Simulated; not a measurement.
# Na2O2Hg, PBEsol with spin-orbit coupling: a self-consistent calculation at fixed positions

Program: an electronic-structure code (development build), plane waves with its own PAW datasets. The cell matches entry 1537419 of the Crystallography Open Database, at 1.003 times its volume per atom.

## Input

Lengths are in Å, energies in eV and positions fractional. Keys for the starting density, mixing and convergence are left out.

```yaml
crystal:
  lattice:
    - [0.0, 3.416284, 0.0]
    - [3.416284, 0.0, 0.0]
    - [1.708142, 1.708142, -6.6564]
  atoms:
    - { symbol: Na, position: [0.325, 0.325, 0.35] }
    - { symbol: Na, position: [0.675, 0.675, 0.65] }
    - { symbol: O, position: [0.148, 0.148, 0.704] }
    - { symbol: O, position: [0.852, 0.852, 0.296] }
    - { symbol: Hg, position: [0.0, 0.0, 0.0] }
kpoints:
  mp_grid: { grid: [5, 5, 3], shift: [0.5, 0.5, 0.5] }
magnetization:
  noncollinear: true
  spin_orbit: true
scf:
  occupations: { method: fermi_dirac, width: 0.0365 }
hamiltonian:
  pseudopotentials: { kind: paw_fr }
  xc: pbesol
basis:
  ecutwfc: 420
```

## Result

- Free energy: -17781.7972 eV per cell, -3556.3594 eV per atom (its zero depends on the PAW datasets)
- Energy extrapolated to zero smearing: -17781.7972 eV per cell
- Valence electrons: 50
- k-points at the start of the run: 24
- Spin: spinor wavefunctions, with every site's spin moment under 0.01 μB

Electrons near each atom are the smooth valence density's integral over a sphere (radii in Å: Na 1.40, O 0.95, Hg 1.40). The spheres may overlap, only waves up to 11 Å⁻¹ are summed, and the values aren't ionic charges.

| Atom | Electrons |
|---|---|
| Na 1 | 8.40 |
| Na 2 | 8.40 |
| O 3 | 5.60 |
| O 4 | 5.60 |
| Hg 5 | 18.89 |

Long-wave Fourier components of the smooth valence density, as its integral over the cell times exp(-iG·r), in electrons:

| h k l | d, Å | Re | Im |
|---|---|---|---|
| 0 0 1 | 6.656 | 4.84 | 0.00 |
| 0 0 2 | 3.328 | 0.97 | 0.00 |
| 0 1 0 | 3.309 | 12.8 | 0.00 |
| 0 1 1 | 3.309 | 12.8 | 0.00 |
| 1 0 0 | 3.309 | 12.8 | 0.00 |
| 1 0 1 | 3.309 | 12.8 | 0.00 |
| 0 1 2 | 2.707 | 16.1 | 0.00 |
| 0 1 -1 | 2.707 | 16.1 | 0.00 |
| 1 0 2 | 2.707 | 16.1 | 0.00 |
| 1 0 -1 | 2.707 | 16.1 | 0.00 |
| 1 1 1 | 2.416 | 29.4 | 0.00 |
| 1 -1 0 | 2.416 | 29.4 | 0.00 |
| 1 1 0 | 2.271 | 0.42 | 0.00 |
| 1 1 2 | 2.271 | 0.42 | 0.00 |

This state isn't known to be the ground state.
